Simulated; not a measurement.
# F6TiK, PBE with spin-orbit coupling: a self-consistent calculation at fixed positions

Program: an electronic-structure code (development build), plane waves with its own PAW datasets. The cell is a known structure type with other elements put in, then strained and with its atoms displaced. It was generated, and needn't be a real material.

## Input

Lengths are in Å, energies in eV and positions fractional. Keys for the starting density, mixing and convergence are left out.

```yaml
crystal:
  lattice:
    - [3.643518, 2.261154, 2.431973]
    - [-3.41568, 1.965221, 2.345118]
    - [-0.142366, -4.257638, 2.416058]
  atoms:
    - { symbol: F, position: [0.272906, 0.251158, 0.937236] }
    - { symbol: F, position: [0.915012, 0.261864, 0.226172] }
    - { symbol: F, position: [0.258911, 0.929785, 0.261394] }
    - { symbol: F, position: [0.056204, 0.718125, 0.740748] }
    - { symbol: F, position: [0.735174, 0.728216, 0.059425] }
    - { symbol: F, position: [0.714029, 0.08283, 0.747901] }
    - { symbol: Ti, position: [0.010521, 0.001226, 0.017782], spin: 1, spin_axis: [0.73909, 0.45867, 0.49332] }
    - { symbol: K, position: [0.490333, 0.485722, 0.514277] }
kpoints:
  mp_grid: { grid: [4, 4, 4], shift: [0.0, 0.5, 0.0] }
magnetization:
  noncollinear: true
  spin_orbit: true
scf:
  occupations: { method: fermi_dirac }
hamiltonian:
  pseudopotentials: { kind: paw_fr }
  xc: pbe
basis:
  ecutwfc: 420
```

## Result

- Free energy: -8891.7960 eV per cell, -1111.4745 eV per atom (its zero depends on the PAW datasets)
- Energy extrapolated to zero smearing: -8891.7101 eV per cell
- Valence electrons: 63
- k-points at the start of the run: 64
- Spin: spinor wavefunctions
- Total spin moment of the cell: about (-0.7, -0.4, -0.5) μB

Electrons near each atom are the smooth valence density's integral over a sphere (radii in Å: F 0.96, Ti 1.40, K 1.40). The spheres may overlap, only waves up to 11 Å⁻¹ are summed, and the values aren't ionic charges. The spin moments are the program's own, under a smooth weight round each atom that overlaps its neighbours', so an atom can show some of a neighbour's spin and they needn't add up to the total.

| Atom | Electrons | Spin moment (x, y, z), μB |
|---|---|---|
| F 1 | 6.72 | -0.09, -0.06, -0.07 |
| F 2 | 6.81 | -0.04, -0.03, -0.03 |
| F 3 | 6.84 | -0.03, -0.02, -0.02 |
| F 4 | 6.67 | -0.15, -0.10, -0.11 |
| F 5 | 6.68 | -0.16, -0.10, -0.11 |
| F 6 | 6.64 | -0.21, -0.13, -0.14 |
| Ti 7 | 14.58 | -0.02, -0.01, -0.01 |
| K 8 | 7.84 | 0.00, 0.00, 0.00 |

Long-wave Fourier components of the smooth valence density, as its integral over the cell times exp(-iG·r), in electrons:

| h k l | d, Å | Re | Im |
|---|---|---|---|
| 1 0 0 | 4.816 | 10.6 | -0.12 |
| 0 0 1 | 4.786 | 14.3 | -0.20 |
| 0 1 0 | 4.529 | 11.0 | -1.29 |
| 1 0 -1 | 3.769 | 15.6 | 2.90 |
| 1 -1 0 | 3.520 | 12.2 | -2.72 |
| 0 1 -1 | 3.505 | 14.1 | 1.16 |
| 1 1 0 | 3.116 | 8.61 | 0.46 |
| 1 0 1 | 3.114 | 9.59 | -1.13 |
| 0 1 1 | 3.110 | 9.69 | -2.85 |
| 1 -1 -1 | 2.899 | 11.4 | 1.17 |
| 1 1 -1 | 2.895 | 13.5 | 0.11 |
| 1 -1 1 | 2.776 | 12.1 | -1.04 |
| 2 0 0 | 2.408 | -2.44 | -0.28 |
| 1 1 1 | 2.397 | -24.9 | -4.25 |

This state isn't known to be the ground state.
